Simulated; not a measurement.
# NdAg2In, r2SCAN +U: a self-consistent calculation at fixed positions

Program: an electronic-structure code (development build), plane waves with its own PAW datasets. The cell is strained, with displaced atoms. It was generated, and needn't be a real material.

## Input

Lengths are in Å, energies in eV and positions fractional. Keys for the starting density, mixing and convergence are left out.

```yaml
crystal:
  lattice:
    - [0.044544, 3.538651, 3.414587]
    - [3.753674, 0.07177, 3.387361]
    - [3.85656, 3.61431, -0.031116]
  atoms:
    - { symbol: Nd, position: [0.513822, 0.504589, 0.49832], spin: 3.0 }
    - { symbol: Ag, position: [0.258971, 0.279649, 0.221466], spin: 0.0 }
    - { symbol: Ag, position: [0.754758, 0.757113, 0.763721], spin: 0.0 }
    - { symbol: In, position: [0.993466, 0.002646, 0.994189], spin: 0.0 }
kpoints:
  mp_grid: { grid: [5, 5, 4], shift: [0.0, 0.0, 0.5] }
magnetization:
  spin_polarized: true
scf:
  occupations: { method: gaussian, width: 0.2267 }
hamiltonian:
  pseudopotentials: { kind: paw }
  xc: r2scan
  hubbard: { projectors: atomic, sites: [{ species: Nd, l: f, u_eff: 3.66 }] }
basis:
  ecutwfc: 500
```

## Result

- Free energy: -28166.0586 eV per cell, -7041.5147 eV per atom (its zero depends on the PAW datasets)
- Energy extrapolated to zero smearing: -28166.0406 eV per cell
- Valence electrons: 65
- k-points at the start of the run: 50
- Spin: collinear
- Total spin moment of the cell: about 3.1 μB

Electrons near each atom are the smooth valence density's integral over a sphere (radii in Å: Nd 1.40, Ag 1.40, In 1.40). The spheres may overlap, only waves up to 11 Å⁻¹ are summed, and the values aren't ionic charges. The spin moments are the program's own, from other spheres that don't overlap.

| Atom | Electrons | Spin moment, μB |
|---|---|---|
| Nd 1 | 11.44 | 3.05 |
| Ag 2 | 18.11 | 0.00 |
| Ag 3 | 18.11 | 0.00 |
| In 4 | 11.44 | -0.01 |

Eigenvalues of the Hubbard occupation matrices (spin up; spin down):

- Nd 1 4f: 0.01 0.01 0.01 0.01 1.00 1.00 1.00; 0.01 0.01 0.01 0.01 0.01 0.01 0.01

Long-wave Fourier components of the smooth valence density, as its integral over the cell times exp(-iG·r), in electrons:

| h k l | d, Å | Re | Im |
|---|---|---|---|
| 0 0 1 | 4.199 | 4.61 | 0.44 |
| 1 1 1 | 4.151 | -0.83 | 1.69 |
| 1 0 0 | 4.090 | 0.27 | 1.18 |
| 0 1 0 | 4.049 | -1.45 | 0.34 |
| 0 1 1 | 3.780 | -11.7 | 2.03 |
| 1 0 1 | 3.538 | -11.6 | -0.03 |
| 1 1 0 | 3.416 | -11.3 | 3.69 |
| 1 1 2 | 2.637 | 34.3 | -1.32 |
| 1 0 -1 | 2.555 | 33.3 | -2.42 |
| 1 -1 0 | 2.533 | 33.2 | 1.67 |
| 1 2 1 | 2.514 | 32.4 | -5.30 |
| 0 1 -1 | 2.458 | 31.5 | -3.88 |
| 2 1 1 | 2.457 | 31.8 | -3.57 |
| 0 1 2 | 2.280 | -2.41 | 0.43 |

This state isn't known to be the ground state. An open f shell has many self-consistent states, and a run often ends in a higher one.
